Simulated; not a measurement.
# Cr6Pt2, PBE: a self-consistent calculation at fixed positions

Program: an electronic-structure code (development build), plane waves with its own PAW datasets. The cell is a slab in vacuum. It was generated, and needn't be a real material.

## Input

Lengths are in Å, energies in eV and positions fractional. Keys for the starting density, mixing and convergence are left out.

```yaml
crystal:
  lattice:
    - [4.817741, 0.0, 0.0]
    - [0.003905, 4.769953, 0.0]
    - [0.0, 0.0, 17.216925]
  atoms:
    - { symbol: Cr, position: [0.511352, 0.239831, 0.035558] }
    - { symbol: Cr, position: [0.023624, 0.493546, 0.243616] }
    - { symbol: Cr, position: [0.505344, 0.756913, 0.034019] }
    - { symbol: Cr, position: [0.000902, 0.476494, 0.10459] }
    - { symbol: Cr, position: [0.75649, 0.971679, 0.17059] }
    - { symbol: Cr, position: [0.296827, 0.995107, 0.171117] }
    - { symbol: Pt, position: [0.001001, 0.007056, 0.035473] }
    - { symbol: Pt, position: [0.498763, 0.478259, 0.169484] }
kpoints:
  mp_grid: { grid: [4, 4, 1], shift: [0.5, 0.0, 0.0] }
magnetization:
  spin_polarized: false
scf:
  occupations: { method: fermi_dirac }
  lower_state_search: "off"
hamiltonian:
  pseudopotentials: { kind: paw }
  xc: pbe
basis:
  ecutwfc: 420
```

## Result

- Free energy: -45303.3971 eV per cell, -5662.9246 eV per atom (its zero depends on the PAW datasets)
- Energy extrapolated to zero smearing: -45303.0928 eV per cell
- Valence electrons: 120
- k-points at the start of the run: 8
- Spin: not polarised

Electrons near each atom are the smooth valence density's integral over a sphere (radii in Å: Cr 1.40, Pt 1.40). The spheres may overlap, only waves up to 11 Å⁻¹ are summed, and the values aren't ionic charges.

| Atom | Electrons |
|---|---|
| Cr 1 | 13.46 |
| Cr 2 | 13.03 |
| Cr 3 | 13.37 |
| Cr 4 | 13.40 |
| Cr 5 | 13.48 |
| Cr 6 | 13.53 |
| Pt 7 | 17.01 |
| Pt 8 | 17.16 |

Long-wave Fourier components of the smooth valence density, as the integral over the cell of the density times exp(-iG·r), in electrons:

| h k l | d, Å | Re | Im |
|---|---|---|---|
| 0 0 1 | 17.217 | 77.5 | -71.8 |
| 0 0 2 | 8.608 | 5.96 | -68.8 |
| 0 0 3 | 5.739 | -14.9 | -21.0 |
| 1 0 0 | 4.818 | -3.05 | -0.26 |
| 0 1 0 | 4.770 | 1.52 | -2.38 |
| 1 0 1 | 4.639 | -8.24 | -0.16 |
| 1 0 -1 | 4.639 | -5.89 | 2.53 |
| 0 1 1 | 4.597 | 8.32 | 5.43 |
| 0 1 -1 | 4.597 | 11.0 | -8.96 |
| 0 0 4 | 4.304 | 9.17 | 1.33 |
| 1 0 2 | 4.204 | -6.38 | 8.26 |
| 1 0 -2 | 4.204 | -7.58 | -3.33 |
| 0 1 2 | 4.172 | 15.1 | -2.46 |
| 0 1 -2 | 4.172 | 18.5 | 1.05 |

This state isn't known to be the ground state. Spin polarisation was switched off, and a magnetic state may lie much lower.
